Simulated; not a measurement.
# Sb2PrNi2, PBE +U: a self-consistent calculation at fixed positions

Program: an electronic-structure code (development build), plane waves with its own PAW datasets. The cell is strained, with displaced atoms. It was generated, and needn't be a real material.

## Input

Lengths are in Å, energies in eV and positions fractional. Keys for the starting density, mixing and convergence are left out.

```yaml
crystal:
  lattice:
    - [-0.028227, 4.385346, 0.001925]
    - [4.384372, -0.028227, 0.015316]
    - [2.160705, 2.176377, -4.959224]
  atoms:
    - { symbol: Sb, position: [0.371571, 0.357963, 0.179476] }
    - { symbol: Sb, position: [0.695424, 0.636917, 0.755305] }
    - { symbol: Pr, position: [0.005341, 0.05257, 0.97697], spin: 2.0 }
    - { symbol: Ni, position: [0.65074, 0.269363, 0.501922], spin: 2.0 }
    - { symbol: Ni, position: [0.289742, 0.774296, 0.470575], spin: 2.0 }
kpoints:
  mp_grid: { grid: [5, 5, 4], shift: [0.0, 0.0, 0.0] }
magnetization:
  spin_polarized: true
scf:
  occupations: { method: fermi_dirac, width: 0.0293 }
hamiltonian:
  pseudopotentials: { kind: paw }
  xc: pbe
  hubbard:
    projectors: all-electron-ortho-atomic
    sites:
      - { species: Ni, l: d, u_eff: 3.86 }
      - { species: Pr, l: f, u_eff: 6.86 }
basis:
  ecutwfc: 420
```

## Result

- Free energy: -31577.5395 eV per cell, -6315.5079 eV per atom (its zero depends on the PAW datasets)
- Energy extrapolated to zero smearing: -31577.5362 eV per cell
- Valence electrons: 79
- k-points at the start of the run: 51
- Spin: collinear
- Total spin moment of the cell: about 2.1 μB

Electrons near each atom are the smooth valence density's integral over a sphere (radii in Å: Sb 1.40, Pr 1.40, Ni 1.38). The spheres may overlap, only waves up to 11 Å⁻¹ are summed, and the values aren't ionic charges. The spin moments are the program's own, from other spheres that don't overlap.

| Atom | Electrons | Spin moment, μB |
|---|---|---|
| Sb 1 | 13.77 | 0.00 |
| Sb 2 | 13.75 | 0.00 |
| Pr 3 | 10.46 | 1.98 |
| Ni 4 | 17.70 | -0.01 |
| Ni 5 | 17.80 | -0.02 |

Long-wave Fourier components of the smooth valence density, as the integral over the cell of the density times exp(-iG·r), in electrons:

| h k l | d, Å | Re | Im |
|---|---|---|---|
| 0 0 1 | 4.968 | -17.5 | -0.30 |
| 0 1 0 | 4.021 | -6.08 | -2.86 |
| 1 0 0 | 4.013 | -16.2 | -0.32 |
| 1 0 1 | 4.010 | -3.11 | 3.75 |
| 0 1 1 | 4.001 | -8.84 | -5.87 |
| 1 -1 0 | 3.120 | -0.90 | -10.5 |
| 1 1 1 | 3.081 | -4.89 | -4.65 |
| 0 1 -1 | 2.651 | 10.5 | -3.24 |
| 1 -1 1 | 2.648 | 32.4 | 11.6 |
| 1 0 -1 | 2.644 | 27.7 | -3.97 |
| 1 0 2 | 2.642 | -0.22 | -0.77 |
| 1 -1 -1 | 2.637 | 27.5 | 5.32 |
| 0 1 2 | 2.634 | 2.90 | 1.02 |
| 1 1 0 | 2.625 | 22.2 | 0.53 |

This state isn't known to be the ground state. An open f shell has many self-consistent states, and a run often ends in a higher one.
